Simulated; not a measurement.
# Nd2As4Cu2, a composed functional: a self-consistent calculation at fixed positions

Program: an electronic-structure code (development build), plane waves with its own PAW datasets. The cell is a known structure type with other elements put in, at an estimated volume. It was generated, and needn't be a real material.

## Input

Lengths are in Å, energies in eV and positions fractional. Keys for the starting density, mixing and convergence are left out.

```yaml
crystal:
  lattice:
    - [4.100005, 0.0, 0.0]
    - [0.0, 4.100005, 0.0]
    - [0.0, 0.0, 9.622563]
  atoms:
    - { symbol: Nd, position: [0.25, 0.25, 0.2518] }
    - { symbol: Nd, position: [0.75, 0.75, 0.7482] }
    - { symbol: As, position: [0.25, 0.25, 0.6561] }
    - { symbol: As, position: [0.75, 0.75, 0.3439] }
    - { symbol: As, position: [0.75, 0.25, 0.5] }
    - { symbol: As, position: [0.25, 0.75, 0.5] }
    - { symbol: Cu, position: [0.75, 0.25, 0.0] }
    - { symbol: Cu, position: [0.25, 0.75, 0.0] }
kpoints:
  mp_grid: { grid: [5, 5, 2], shift: [0.0, 0.0, 0.0] }
magnetization:
  spin_polarized: false
scf:
  occupations: { method: fermi_dirac }
  lower_state_search: "off"
hamiltonian:
  pseudopotentials: { kind: paw }
  xc: { exchange: { rpw86: 0.76, rpbe: 0.24 }, correlation: pbe }
basis:
  ecutwfc: 420
```

## Result

- Free energy: -47577.2217 eV per cell, -5947.1527 eV per atom (its zero depends on the PAW datasets)
- Energy extrapolated to zero smearing: -47576.6799 eV per cell
- Valence electrons: 126
- k-points at the start of the run: 12
- Spin: not polarised

Electrons near each atom are the smooth valence density's integral over a sphere (radii in Å: Nd 1.40, As 1.40, Cu 1.40). The spheres may overlap, only waves up to 11 Å⁻¹ are summed, and the values aren't ionic charges.

| Atom | Electrons |
|---|---|
| Nd 1 | 11.62 |
| Nd 2 | 11.62 |
| As 3 | 14.31 |
| As 4 | 14.31 |
| As 5 | 14.29 |
| As 6 | 14.29 |
| Cu 7 | 18.14 |
| Cu 8 | 18.14 |

Long-wave Fourier components of the smooth valence density, as its integral over the cell times exp(-iG·r), in electrons:

| h k l | d, Å | Re | Im |
|---|---|---|---|
| 0 0 1 | 9.623 | -7.90 | 0.00 |
| 0 0 2 | 4.811 | 29.4 | 0.00 |
| 0 1 1 | 3.772 | 2.36 | 0.00 |
| 0 1 -1 | 3.772 | -2.36 | 0.00 |
| 1 0 1 | 3.772 | 2.36 | 0.00 |
| 1 0 -1 | 3.772 | -2.36 | 0.00 |
| 0 0 3 | 3.208 | 30.4 | 0.00 |
| 0 1 2 | 3.121 | -18.6 | 0.00 |
| 0 1 -2 | 3.121 | 18.6 | 0.00 |
| 1 0 2 | 3.121 | -18.6 | 0.00 |
| 1 0 -2 | 3.121 | 18.6 | 0.00 |
| 1 1 0 | 2.899 | 16.1 | 0.00 |
| 1 -1 0 | 2.899 | -16.1 | 0.00 |
| 1 1 1 | 2.776 | 19.7 | 0.00 |

This state isn't known to be the ground state.
